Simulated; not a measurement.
# FNa2, PBE: a self-consistent calculation at fixed positions

Program: an electronic-structure code (development build), plane waves with its own PAW datasets. The cell is a known structure type with other elements put in, at an estimated volume. It was generated, and needn't be a real material.

## Input

Lengths are in Å, energies in eV and positions fractional. Keys for the starting density, mixing and convergence are left out.

```yaml
crystal:
  lattice:
    - [0.0, 3.296979, 3.296979]
    - [3.296979, 0.0, 3.296979]
    - [3.296979, 3.296979, 0.0]
  atoms:
    - { symbol: F, position: [0.0, 0.0, 0.0] }
    - { symbol: Na, position: [0.25, 0.25, 0.25] }
    - { symbol: Na, position: [0.75, 0.75, 0.75] }
kpoints:
  mp_grid: { grid: [5, 5, 5], shift: [0.0, 0.0, 0.0] }
magnetization:
  spin_polarized: false
scf:
  occupations: { method: fermi_dirac }
  lower_state_search: "off"
hamiltonian:
  pseudopotentials: { kind: paw }
  xc: pbe
basis:
  ecutwfc: 420
```

## Result

- Free energy: -3782.6282 eV per cell, -1260.8761 eV per atom (its zero depends on the PAW datasets)
- Energy extrapolated to zero smearing: -3782.6220 eV per cell
- Valence electrons: 25
- k-points at the start of the run: 10
- Spin: not polarised

Electrons near each atom are the smooth valence density's integral over a sphere (radii in Å: F 0.96, Na 1.40). The spheres may overlap, only waves up to 11 Å⁻¹ are summed, and the values aren't ionic charges.

| Atom | Electrons |
|---|---|
| F 1 | 6.61 |
| Na 2 | 8.18 |
| Na 3 | 8.18 |

Long-wave Fourier components of the smooth valence density, as its integral over the cell times exp(-iG·r), in electrons:

| h k l | d, Å | Re | Im |
|---|---|---|---|
| 1 1 1 | 3.807 | 6.15 | 0.00 |
| 0 0 1 | 3.807 | 6.15 | 0.00 |
| 0 1 0 | 3.807 | 6.15 | 0.00 |
| 1 0 0 | 3.807 | 6.15 | 0.00 |
| 0 1 1 | 3.297 | -7.90 | 0.00 |
| 1 0 1 | 3.297 | -7.90 | 0.00 |
| 1 1 0 | 3.297 | -7.90 | 0.00 |
| 0 1 -1 | 2.331 | 16.4 | 0.00 |
| 1 0 -1 | 2.331 | 16.4 | 0.00 |
| 1 1 2 | 2.331 | 16.4 | 0.00 |
| 1 2 1 | 2.331 | 16.4 | 0.00 |
| 1 -1 0 | 2.331 | 16.4 | 0.00 |
| 2 1 1 | 2.331 | 16.4 | 0.00 |
| 0 1 2 | 1.988 | 3.89 | 0.00 |

This state isn't known to be the ground state.
